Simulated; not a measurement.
# O6H6Y2, PBE: a self-consistent calculation at fixed positions

Program: an electronic-structure code (development build), plane waves with its own PAW datasets. The cell is strained, with displaced atoms. It was generated, and needn't be a real material.

## Input

Lengths are in Å, energies in eV and positions fractional. Keys for the starting density, mixing and convergence are left out.

```yaml
crystal:
  lattice:
    - [6.324754, 0.045603, -0.093849]
    - [-3.122883, 5.657734, -0.022133]
    - [-0.053123, -0.045137, 3.688709]
  atoms:
    - { symbol: O, position: [0.395156, 0.309151, 0.238711] }
    - { symbol: O, position: [0.084556, 0.397831, 0.758803] }
    - { symbol: O, position: [0.683775, 0.082142, 0.239119] }
    - { symbol: O, position: [0.605755, 0.686597, 0.750227] }
    - { symbol: O, position: [0.921506, 0.607708, 0.240726] }
    - { symbol: O, position: [0.313371, 0.918424, 0.744977] }
    - { symbol: H, position: [0.257122, 0.140152, 0.242254] }
    - { symbol: H, position: [0.112854, 0.257794, 0.745951] }
    - { symbol: H, position: [0.863071, 0.116038, 0.245402] }
    - { symbol: H, position: [0.738165, 0.852519, 0.743727] }
    - { symbol: H, position: [0.888854, 0.745629, 0.260515] }
    - { symbol: H, position: [0.147466, 0.88318, 0.749435] }
    - { symbol: "Y", position: [0.335623, 0.661717, 0.251234] }
    - { symbol: "Y", position: [0.66555, 0.329526, 0.744576] }
kpoints:
  mp_grid: { grid: [3, 3, 5], shift: [0.5, 0.5, 0.5] }
magnetization:
  spin_polarized: false
scf:
  occupations: { method: fermi_dirac }
  lower_state_search: "off"
hamiltonian:
  pseudopotentials: { kind: paw }
  xc: pbe
basis:
  ecutwfc: 420
```

## Result

- Free energy: -11208.8903 eV per cell, -800.6350 eV per atom (its zero depends on the PAW datasets)
- Energy extrapolated to zero smearing: -11208.8903 eV per cell
- Valence electrons: 64
- k-points at the start of the run: 23
- Spin: not polarised

Electrons near each atom are the smooth valence density's integral over a sphere (radii in Å: O 0.95, H 0.66, Y 1.40). The spheres may overlap, only waves up to 11 Å⁻¹ are summed, and the values aren't ionic charges.

| Atom | Electrons |
|---|---|
| O 1 | 5.79 |
| O 2 | 5.81 |
| O 3 | 5.76 |
| O 4 | 5.82 |
| O 5 | 5.79 |
| O 6 | 5.83 |
| H 7 | 0.93 |
| H 8 | 0.98 |
| H 9 | 0.88 |
| H 10 | 0.99 |
| H 11 | 0.96 |
| H 12 | 1.08 |
| Y 13 | 8.70 |
| Y 14 | 8.70 |

Long-wave Fourier components of the smooth valence density, as its integral over the cell times exp(-iG·r), in electrons:

| h k l | d, Å | Re | Im |
|---|---|---|---|
| 0 1 0 | 5.679 | -9.86 | -0.11 |
| 1 0 0 | 5.556 | -10.1 | -0.22 |
| 1 -1 0 | 5.492 | -9.81 | -0.02 |
| 0 0 1 | 3.687 | 0.83 | 0.04 |
| 1 1 0 | 3.268 | -0.29 | 0.52 |
| 1 -2 0 | 3.229 | 0.02 | -0.89 |
| 2 -1 0 | 3.161 | -0.13 | -0.21 |
| 0 1 -1 | 3.127 | -1.69 | -0.50 |
| 1 0 -1 | 3.126 | 1.75 | 0.09 |
| 1 -1 -1 | 3.080 | -1.33 | 0.41 |
| 0 1 1 | 3.059 | 1.07 | -0.41 |
| 1 -1 1 | 3.042 | 1.36 | 0.04 |
| 1 0 1 | 3.021 | -1.16 | 0.03 |
| 0 2 0 | 2.839 | -5.75 | -0.50 |

This state isn't known to be the ground state.
